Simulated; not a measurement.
# Tb2Al4Ge4, r2SCAN +U: a self-consistent calculation at fixed positions

Program: an electronic-structure code (development build), plane waves with its own PAW datasets. The cell matches entry 1537022 of the Crystallography Open Database, at 1.002 times its volume per atom.

## Input

Lengths are in Å, energies in eV and positions fractional. Keys for the starting density, mixing and convergence are left out.

```yaml
crystal:
  lattice:
    - [4.24013923, 0.0, 6.6643623]
    - [-2.12006962, 3.67207263, 0.0]
    - [4.24013923, 0.0, -6.6643623]
  atoms:
    - { symbol: Tb, position: [0.0, 0.0, 0.0], spin: 6.0 }
    - { symbol: Tb, position: [0.5, 0.0, 0.5], spin: 6.0 }
    - { symbol: Al, position: [0.48855, 0.6667, 0.84475], spin: 0.0 }
    - { symbol: Al, position: [0.98855, 0.6667, 0.34475], spin: 0.0 }
    - { symbol: Al, position: [0.01145, 0.3333, 0.65525], spin: 0.0 }
    - { symbol: Al, position: [0.51145, 0.3333, 0.15525], spin: 0.0 }
    - { symbol: Ge, position: [0.2959, 0.6667, 0.0374], spin: 0.0 }
    - { symbol: Ge, position: [0.7959, 0.6667, 0.5374], spin: 0.0 }
    - { symbol: Ge, position: [0.2041, 0.3333, 0.4626], spin: 0.0 }
    - { symbol: Ge, position: [0.7041, 0.3333, 0.9626], spin: 0.0 }
kpoints:
  mp_grid: { grid: [3, 5, 3], shift: [0.0, 0.0, 0.0] }
magnetization:
  spin_polarized: true
scf:
  occupations: { method: fermi_dirac }
hamiltonian:
  pseudopotentials: { kind: paw }
  xc: r2scan
  hubbard:
    projectors: all-electron-ortho-atomic
    sites: [{ species: Tb, l: f, u_eff: 2.64 }]
basis:
  ecutwfc: 500
```

## Result

- Free energy: -39291.7904 eV per cell, -3929.1790 eV per atom (its zero depends on the PAW datasets)
- Energy extrapolated to zero smearing: -39291.7478 eV per cell
- Valence electrons: 106
- k-points at the start of the run: 23
- Spin: collinear
- Total spin moment of the cell: about 12.2 μB

Electrons near each atom are the smooth valence density's integral over a sphere (radii in Å: Tb 1.40, Al 1.40, Ge 1.40). The spheres may overlap, only waves up to 11 Å⁻¹ are summed, and the values aren't ionic charges. The spin moments are the program's own, from other spheres that don't overlap.

| Atom | Electrons | Spin moment, μB |
|---|---|---|
| Tb 1 | 16.69 | 6.08 |
| Tb 2 | 16.69 | 6.08 |
| Al 3 | 2.17 | -0.01 |
| Al 4 | 2.17 | -0.01 |
| Al 5 | 2.17 | -0.01 |
| Al 6 | 2.17 | -0.01 |
| Ge 7 | 13.31 | -0.02 |
| Ge 8 | 13.31 | -0.02 |
| Ge 9 | 13.31 | -0.02 |
| Ge 10 | 13.31 | -0.02 |

Long-wave Fourier components of the smooth valence density, as its integral over the cell times exp(-iG·r), in electrons:

| h k l | d, Å | Re | Im |
|---|---|---|---|
| 1 0 -1 | 6.664 | 25.4 | 0.00 |
| 0 1 0 | 3.672 | 2.80 | 0.00 |
| 1 -1 1 | 3.672 | 2.76 | 0.00 |
| 1 0 1 | 3.672 | 2.78 | 0.00 |
| 2 0 -2 | 3.332 | -17.1 | 0.00 |
| 1 1 -1 | 3.216 | 59.3 | 0.00 |
| 1 -1 -1 | 3.216 | -7.39 | 0.00 |
| 0 1 -2 | 3.216 | -7.38 | 0.00 |
| 2 -1 0 | 3.216 | 59.3 | 0.00 |
| 0 0 2 | 3.216 | 59.3 | 0.00 |
| 2 0 0 | 3.216 | -7.41 | 0.00 |
| 2 1 -2 | 2.468 | 33.4 | 0.00 |
| 2 -1 -2 | 2.468 | 39.3 | 0.00 |
| 1 1 -3 | 2.468 | 39.3 | 0.00 |

This state isn't known to be the ground state. An open f shell has many self-consistent states, and a run often ends in a higher one.
